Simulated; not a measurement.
# F3KV, a composed functional: a self-consistent calculation at fixed positions

Program: an electronic-structure code (development build), plane waves with its own PAW datasets. The cell is a known structure type with other elements put in, at an estimated volume. It was generated, and needn't be a real material.

## Input

Lengths are in Å, energies in eV and positions fractional. Keys for the starting density, mixing and convergence are left out.

```yaml
crystal:
  lattice:
    - [4.18745, 0.0, 0.0]
    - [0.0, 4.18745, 0.0]
    - [0.0, 0.0, 4.18745]
  atoms:
    - { symbol: F, position: [0.5, 0.0, 0.0] }
    - { symbol: F, position: [0.0, 0.5, 0.0] }
    - { symbol: F, position: [0.0, 0.0, 0.5] }
    - { symbol: K, position: [0.5, 0.5, 0.5] }
    - { symbol: V, position: [0.0, 0.0, 0.0], spin: 2.0 }
kpoints:
  mp_grid: { grid: [3, 3, 3], shift: [0, 0, 0] }
magnetization:
  spin_polarized: true
scf:
  occupations: { method: cold, width: 0.0102 }
hamiltonian:
  pseudopotentials: { kind: paw }
  xc:
    exchange: pbe
    correlation: pbe
    exx: { coeff: 0.405, omega: 0.161 }
basis:
  ecutwfc: 420
```

## Result

The hybrid ran on the mesh above. Its free energy and density were then corrected to a 4×4×4 mesh, by adding the change that a PBE run showed between the two meshes.

- Free energy: -6881.7832 eV per cell, -1376.3566 eV per atom (its zero depends on the PAW datasets)
- Valence electrons: 43
- k-points at the start of the run: 4
- Spin: collinear
- Total spin moment of the cell: about 3.0 μB

Electrons near each atom are the smooth valence density's integral over a sphere (radii in Å: F 0.96, K 1.40, V 1.40). The spheres may overlap, only waves up to 11 Å⁻¹ are summed, and the values aren't ionic charges. The spin moments are the program's own, from other spheres that don't overlap.

| Atom | Electrons | Spin moment, μB |
|---|---|---|
| F 1 | 6.79 | 0.02 |
| F 2 | 6.79 | 0.02 |
| F 3 | 6.79 | 0.02 |
| K 4 | 7.81 | 0.00 |
| V 5 | 12.17 | 2.32 |

Long-wave Fourier components of the smooth valence density, as its integral over the cell times exp(-iG·r), in electrons:

| h k l | d, Å | Re | Im |
|---|---|---|---|
| 0 0 1 | 4.187 | 9.91 | 0.00 |
| 0 1 0 | 4.187 | 9.91 | 0.00 |
| 1 0 0 | 4.187 | 9.91 | 0.00 |
| 0 1 1 | 2.961 | 7.76 | 0.00 |
| 0 1 -1 | 2.961 | 7.76 | 0.00 |
| 1 0 1 | 2.961 | 7.76 | 0.00 |
| 1 0 -1 | 2.961 | 7.76 | 0.00 |
| 1 1 0 | 2.961 | 7.76 | 0.00 |
| 1 -1 0 | 2.961 | 7.76 | 0.00 |
| 1 1 1 | 2.418 | -11.3 | 0.00 |
| 1 1 -1 | 2.418 | -11.3 | 0.00 |
| 1 -1 1 | 2.418 | -11.3 | 0.00 |
| 1 -1 -1 | 2.418 | -11.3 | 0.00 |
| 0 0 2 | 2.094 | 22.0 | 0.00 |

This state isn't known to be the ground state.
